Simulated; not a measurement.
# Ge4Ta2, r2SCAN: a self-consistent calculation at fixed positions

Program: an electronic-structure code (development build), plane waves with its own PAW datasets. The cell is a known structure type with other elements put in, at an estimated volume. It was generated, and needn't be a real material.

## Input

Lengths are in Å, energies in eV and positions fractional. Keys for the starting density, mixing and convergence are left out.

```yaml
crystal:
  lattice:
    - [0.0, 3.915719, 0.0]
    - [3.915719, 0.0, 0.0]
    - [1.957859, 1.957859, -6.591428]
  atoms:
    - { symbol: Ge, position: [0.41, 0.41, 0.18] }
    - { symbol: Ge, position: [0.16, 0.66, 0.68] }
    - { symbol: Ge, position: [0.34, 0.84, 0.32] }
    - { symbol: Ge, position: [0.59, 0.59, 0.82] }
    - { symbol: Ta, position: [0.0, 0.0, 0.0] }
    - { symbol: Ta, position: [0.75, 0.25, 0.5] }
kpoints:
  mp_grid: { grid: [5, 5, 3], shift: [0.0, 0.0, 0.0] }
magnetization:
  spin_polarized: false
scf:
  occupations: { method: fermi_dirac, width: 0.0381 }
  lower_state_search: "off"
hamiltonian:
  pseudopotentials: { kind: paw }
  xc: r2scan
basis:
  ecutwfc: 500
```

## Result

- Free energy: -37092.3672 eV per cell, -6182.0612 eV per atom (its zero depends on the PAW datasets)
- Energy extrapolated to zero smearing: -37092.3560 eV per cell
- Valence electrons: 82
- k-points at the start of the run: 24
- Spin: not polarised

Electrons near each atom are the smooth valence density's integral over a sphere (radii in Å: Ge 1.40, Ta 1.40). The spheres may overlap, only waves up to 11 Å⁻¹ are summed, and the values aren't ionic charges.

| Atom | Electrons |
|---|---|
| Ge 1 | 13.69 |
| Ge 2 | 13.69 |
| Ge 3 | 13.69 |
| Ge 4 | 13.69 |
| Ta 5 | 10.97 |
| Ta 6 | 10.97 |

Long-wave Fourier components of the smooth valence density, as its integral over the cell times exp(-iG·r), in electrons:

| h k l | d, Å | Re | Im |
|---|---|---|---|
| 0 1 0 | 3.754 | -10.1 | 10.1 |
| 1 0 0 | 3.754 | -10.1 | -10.1 |
| 0 1 1 | 3.754 | -10.1 | -10.1 |
| 1 0 1 | 3.754 | -10.1 | 10.1 |
| 0 0 2 | 3.296 | -11.6 | 0.00 |
| 0 1 2 | 2.923 | 8.71 | -8.71 |
| 0 1 -1 | 2.923 | 8.72 | 8.72 |
| 1 0 2 | 2.923 | 8.71 | 8.71 |
| 1 0 -1 | 2.923 | 8.72 | -8.72 |
| 1 1 0 | 2.553 | 25.4 | 0.00 |
| 1 -1 1 | 2.553 | 25.4 | 0.00 |
| 1 -1 -1 | 2.553 | 25.4 | 0.00 |
| 1 1 2 | 2.553 | 25.4 | 0.00 |
| 0 1 -2 | 2.187 | 19.0 | -19.0 |

This state isn't known to be the ground state.
